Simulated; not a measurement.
# Cr2F6Cs2, PBEsol +U: a self-consistent calculation at fixed positions

Program: an electronic-structure code (development build), plane waves with its own PAW datasets. The cell is a known structure type with other elements put in, at an estimated volume. It was generated, and needn't be a real material.

## Input

Lengths are in Å, energies in eV and positions fractional. Keys for the starting density, mixing and convergence are left out.

```yaml
crystal:
  lattice:
    - [0.0, 4.16012076, 4.16012076]
    - [4.16012076, 0.0, 4.16012076]
    - [4.16012076, 4.16012076, 0.0]
  atoms:
    - { symbol: Cr, position: [0.0, 0.0, 0.0], spin: 4.0 }
    - { symbol: Cr, position: [0.5, 0.5, 0.5], spin: 4.0 }
    - { symbol: F, position: [0.75, 0.25, 0.25] }
    - { symbol: F, position: [0.25, 0.75, 0.75] }
    - { symbol: F, position: [0.25, 0.75, 0.25] }
    - { symbol: F, position: [0.75, 0.25, 0.75] }
    - { symbol: F, position: [0.25, 0.25, 0.75] }
    - { symbol: F, position: [0.75, 0.75, 0.25] }
    - { symbol: Cs, position: [0.25, 0.25, 0.25] }
    - { symbol: Cs, position: [0.75, 0.75, 0.75] }
kpoints:
  mp_grid: { grid: [4, 4, 4], shift: [0.0, 0.0, 0.0] }
magnetization:
  spin_polarized: true
scf:
  occupations: { method: fermi_dirac }
hamiltonian:
  pseudopotentials: { kind: paw }
  xc: pbesol
  hubbard:
    projectors: all-electron-ortho-atomic
    sites: [{ species: Cr, l: d, u_eff: 3.7 }]
basis:
  ecutwfc: 420
```

## Result

- Free energy: -22677.1241 eV per cell, -2267.7124 eV per atom (its zero depends on the PAW datasets)
- Energy extrapolated to zero smearing: -22677.1232 eV per cell
- Valence electrons: 88
- k-points at the start of the run: 36 (the crystal's symmetry wasn't imposed)
- Spin: collinear
- Total spin moment of the cell: about 8.0 μB

Electrons near each atom are the smooth valence density's integral over a sphere (radii in Å: Cr 1.40, F 0.96, Cs 1.40). The spheres may overlap, only waves up to 11 Å⁻¹ are summed, and the values aren't ionic charges. The spin moments are the program's own, from other spheres that don't overlap.

| Atom | Electrons | Spin moment, μB |
|---|---|---|
| Cr 1 | 13.32 | 3.21 |
| Cr 2 | 13.32 | 3.21 |
| F 3 | 6.73 | 0.02 |
| F 4 | 6.73 | 0.02 |
| F 5 | 6.73 | 0.02 |
| F 6 | 6.73 | 0.02 |
| F 7 | 6.73 | 0.02 |
| F 8 | 6.73 | 0.02 |
| Cs 9 | 6.75 | 0.00 |
| Cs 10 | 6.75 | 0.00 |

Long-wave Fourier components of the smooth valence density, as the integral over the cell of the density times exp(-iG·r), in electrons:

| h k l | d, Å | Re | Im |
|---|---|---|---|
| 0 1 1 | 4.160 | 24.5 | 0.00 |
| 1 0 1 | 4.160 | 24.5 | 0.00 |
| 1 1 0 | 4.160 | 24.5 | 0.00 |
| 0 1 -1 | 2.942 | 13.3 | 0.00 |
| 1 0 -1 | 2.942 | 13.3 | 0.00 |
| 1 1 2 | 2.942 | 13.3 | 0.00 |
| 1 2 1 | 2.942 | 13.3 | 0.00 |
| 1 -1 0 | 2.942 | 13.3 | 0.00 |
| 2 1 1 | 2.942 | 13.3 | 0.00 |
| 1 0 2 | 2.509 | -0.10 | 0.00 |
| 1 1 -1 | 2.509 | 0.10 | 0.00 |
| 1 2 0 | 2.509 | 0.10 | 0.00 |
| 1 -1 1 | 2.509 | -0.10 | 0.00 |
| 2 0 1 | 2.509 | -0.10 | 0.00 |

This state isn't known to be the ground state.
